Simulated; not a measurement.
# Ta2, r2SCAN: a self-consistent calculation at fixed positions

Program: an electronic-structure code (development build), plane waves with its own PAW datasets. The cell is strained, with displaced atoms. It was generated, and needn't be a real material.

## Input

Lengths are in Å, energies in eV and positions fractional. Keys for the starting density, mixing and convergence are left out.

```yaml
crystal:
  lattice:
    - [-3.274931, 0.036165, 3.2599]
    - [1.637101, -1.638582, 1.611503]
    - [1.640823, 1.68219, 1.651389]
  atoms:
    - { symbol: Ta, position: [0.978829, 0.972805, 0.023167] }
    - { symbol: Ta, position: [0.506248, 0.497454, 0.44143] }
kpoints:
  mp_grid: { grid: [4, 7, 7], shift: [0.5, 0.0, 0.0] }
magnetization:
  spin_polarized: false
scf:
  occupations: { method: fermi_dirac }
  lower_state_search: "off"
hamiltonian:
  pseudopotentials: { kind: paw }
  xc: r2scan
basis:
  ecutwfc: 500
```

## Result

- Free energy: -19888.4681 eV per cell, -9944.2340 eV per atom (its zero depends on the PAW datasets)
- Energy extrapolated to zero smearing: -19888.4306 eV per cell
- Valence electrons: 26
- k-points at the start of the run: 98
- Spin: not polarised

Electrons near each atom are the smooth valence density's integral over a sphere (radii in Å: Ta 1.40). The spheres may overlap, only waves up to 11 Å⁻¹ are summed, and the values aren't ionic charges.

| Atom | Electrons |
|---|---|
| Ta 1 | 11.43 |
| Ta 2 | 11.43 |

Long-wave Fourier components of the smooth valence density, as its integral over the cell times exp(-iG·r), in electrons:

| h k l | d, Å | Re | Im |
|---|---|---|---|
| 1 0 0 | 4.620 | -0.08 | 1.67 |
| 0 0 1 | 2.721 | 0.33 | -2.93 |
| 0 1 0 | 2.673 | -0.08 | 0.85 |
| 1 0 1 | 2.355 | 9.08 | 1.45 |
| 1 0 -1 | 2.335 | 8.59 | -0.55 |
| 1 -1 0 | 2.329 | 9.10 | -0.42 |
| 0 1 1 | 2.312 | 8.65 | 1.80 |
| 2 0 0 | 2.310 | 8.81 | 0.83 |
| 1 1 0 | 2.299 | 8.66 | 1.22 |
| 1 -1 -1 | 2.072 | 0.30 | 1.89 |
| 1 1 1 | 2.064 | 0.17 | -0.64 |
| 2 0 1 | 1.770 | 0.10 | -0.46 |
| 2 -1 0 | 1.761 | 0.00 | 0.48 |
| 2 0 -1 | 1.753 | 0.04 | 2.12 |

This state isn't known to be the ground state.
